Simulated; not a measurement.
# PdPtF6, PBE: a self-consistent calculation at fixed positions

Program: an electronic-structure code (development build), plane waves with its own PAW datasets. The cell is strained, with displaced atoms. It was generated, and needn't be a real material.

## Input

Lengths are in Å, energies in eV and positions fractional. Keys for the starting density, mixing and convergence are left out.

```yaml
crystal:
  lattice:
    - [5.050279, 0.046457, -0.083642]
    - [-2.484907, 4.282291, 0.062604]
    - [-0.106048, -2.847612, 4.697742]
  atoms:
    - { symbol: Pd, position: [0.023701, 0.011991, 0.017015] }
    - { symbol: Pt, position: [0.489738, 0.991965, 0.512648] }
    - { symbol: F, position: [0.276549, 0.161085, 0.744652] }
    - { symbol: F, position: [0.599743, 0.857654, 0.754998] }
    - { symbol: F, position: [0.914086, 0.473775, 0.762869] }
    - { symbol: F, position: [0.729285, 0.829369, 0.256341] }
    - { symbol: F, position: [0.45682, 0.165, 0.243934] }
    - { symbol: F, position: [0.130893, 0.528159, 0.263587] }
kpoints:
  mp_grid: { grid: [4, 5, 4], shift: [0.0, 0.0, 0.0] }
magnetization:
  spin_polarized: true
scf:
  occupations: { method: fermi_dirac }
hamiltonian:
  pseudopotentials: { kind: paw }
  xc: pbe
basis:
  ecutwfc: 420
```

## Result

- Free energy: -24338.8983 eV per cell, -3042.3623 eV per atom (its zero depends on the PAW datasets)
- Energy extrapolated to zero smearing: -24338.8907 eV per cell
- Valence electrons: 78
- k-points at the start of the run: 42
- Spin: collinear
- Total spin moment of the cell: about 1.9 μB

Electrons near each atom are the smooth valence density's integral over a sphere (radii in Å: Pd 1.40, Pt 1.40, F 0.96). The spheres may overlap, only waves up to 11 Å⁻¹ are summed, and the values aren't ionic charges. The spin moments are the program's own, from other spheres that don't overlap.

| Atom | Electrons | Spin moment, μB |
|---|---|---|
| Pd 1 | 17.09 | 1.18 |
| Pt 2 | 17.56 | 0.10 |
| F 3 | 6.73 | 0.08 |
| F 4 | 6.74 | 0.05 |
| F 5 | 6.67 | 0.08 |
| F 6 | 6.66 | 0.08 |
| F 7 | 6.68 | 0.10 |
| F 8 | 6.78 | 0.07 |

Long-wave Fourier components of the smooth valence density, as the integral over the cell of the density times exp(-iG·r), in electrons:

| h k l | d, Å | Re | Im |
|---|---|---|---|
| 0 0 1 | 4.710 | 0.46 | -0.45 |
| 1 -1 0 | 4.170 | -2.34 | -0.02 |
| 1 0 0 | 4.165 | -2.72 | -2.22 |
| 0 1 -1 | 4.106 | -1.80 | -2.50 |
| 1 0 -1 | 3.770 | 26.0 | 0.08 |
| 0 1 0 | 3.693 | 26.4 | -0.58 |
| 1 -1 1 | 3.631 | 25.9 | -3.56 |
| 1 -1 -1 | 2.781 | 18.9 | 0.76 |
| 1 0 1 | 2.720 | 19.1 | -0.79 |
| 0 1 -2 | 2.717 | 20.2 | 5.32 |
| 2 -1 0 | 2.524 | 5.26 | 0.74 |
| 1 1 -1 | 2.515 | 3.06 | 2.22 |
| 1 -2 1 | 2.475 | 5.09 | -0.83 |
| 1 0 -2 | 2.402 | 4.53 | -3.07 |

This state isn't known to be the ground state.
